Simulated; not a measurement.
# P2Cs2H4O8, a composed functional: a self-consistent calculation at fixed positions

Program: an electronic-structure code (development build), plane waves with its own PAW datasets. The cell is a known structure type with other elements put in, at an estimated volume, with no exact symmetry. It was generated, and needn't be a real material.

## Input

Lengths are in Å, energies in eV and positions fractional. Keys for the starting density, mixing and convergence are left out.

```yaml
crystal:
  lattice:
    - [6.17030826, 0.0111361, 4.3146252]
    - [0.00798014, 6.19416484, 0.00436151]
    - [-1.68397233, 0.00116807, 4.45121107]
  atoms:
    - { symbol: P, position: [0.242565, 0.759507, 0.273922] }
    - { symbol: P, position: [0.751831, 0.262284, 0.703551] }
    - { symbol: Cs, position: [0.252261, 0.229844, 0.782344] }
    - { symbol: Cs, position: [0.733735, 0.748921, 0.214472] }
    - { symbol: H, position: [0.418745, 0.751063, 0.771837] }
    - { symbol: H, position: [0.583473, 0.224611, 0.201869] }
    - { symbol: O, position: [0.403079, 0.750651, 0.995227] }
    - { symbol: O, position: [0.594688, 0.246801, 0.02817] }
    - { symbol: O, position: [0.335852, 0.743343, 0.536021] }
    - { symbol: O, position: [0.663147, 0.251894, 0.465291] }
    - { symbol: H, position: [0.99502, 0.490699, 0.477965] }
    - { symbol: H, position: [0.005968, 0.001643, 0.506755] }
    - { symbol: O, position: [0.135622, 0.535844, 0.27296] }
    - { symbol: O, position: [0.872774, 0.057741, 0.698889] }
    - { symbol: O, position: [0.859874, 0.457167, 0.739952] }
    - { symbol: O, position: [0.129839, 0.951646, 0.296295] }
kpoints:
  mp_grid: { grid: [3, 3, 4], shift: [0.0, 0.5, 0.5] }
magnetization:
  spin_polarized: false
scf:
  occupations: { method: fermi_dirac, width: 0.0905 }
  lower_state_search: "off"
hamiltonian:
  pseudopotentials: { kind: paw }
  xc:
    exchange: { pbe: { weight: 1.0, kappa: 0.511, mu: 0.1054 } }
    correlation: lda
basis:
  ecutwfc: 420
```

## Result

- Free energy: -17323.6908 eV per cell, -1082.7307 eV per atom (its zero depends on the PAW datasets)
- Energy extrapolated to zero smearing: -17323.6908 eV per cell
- Valence electrons: 80
- k-points at the start of the run: 18
- Spin: not polarised

Electrons near each atom are the smooth valence density's integral over a sphere (radii in Å: P 1.39, Cs 1.40, H 0.66, O 0.95). The spheres may overlap, only waves up to 11 Å⁻¹ are summed, and the values aren't ionic charges.

| Atom | Electrons |
|---|---|
| P 1 | 9.63 |
| P 2 | 9.72 |
| Cs 3 | 6.72 |
| Cs 4 | 6.72 |
| H 5 | 0.90 |
| H 6 | 1.54 |
| O 7 | 6.02 |
| O 8 | 6.10 |
| O 9 | 5.87 |
| O 10 | 5.99 |
| H 11 | 0.61 |
| H 12 | 0.76 |
| O 13 | 5.84 |
| O 14 | 5.94 |
| O 15 | 5.94 |
| O 16 | 6.05 |

Long-wave Fourier components of the smooth valence density, as its integral over the cell times exp(-iG·r), in electrons:

| h k l | d, Å | Re | Im |
|---|---|---|---|
| 1 0 0 | 7.298 | -0.46 | -0.05 |
| 0 1 0 | 6.194 | 0.38 | -0.59 |
| 1 1 0 | 4.729 | 15.8 | -1.78 |
| 1 -1 0 | 4.716 | -15.4 | -0.39 |
| 0 0 1 | 4.613 | -4.21 | -0.84 |
| 1 0 1 | 4.421 | -15.3 | 0.85 |
| 0 1 -1 | 3.700 | -15.1 | 0.26 |
| 0 1 1 | 3.699 | 12.5 | 0.57 |
| 2 0 0 | 3.649 | -14.0 | -0.87 |
| 1 1 1 | 3.601 | -0.18 | -0.20 |
| 1 -1 1 | 3.596 | -0.32 | -0.18 |
| 1 0 -1 | 3.527 | 0.17 | -0.84 |
| 2 0 1 | 3.281 | -16.6 | -0.36 |
| 2 1 0 | 3.148 | -10.8 | -0.43 |

This state isn't known to be the ground state.
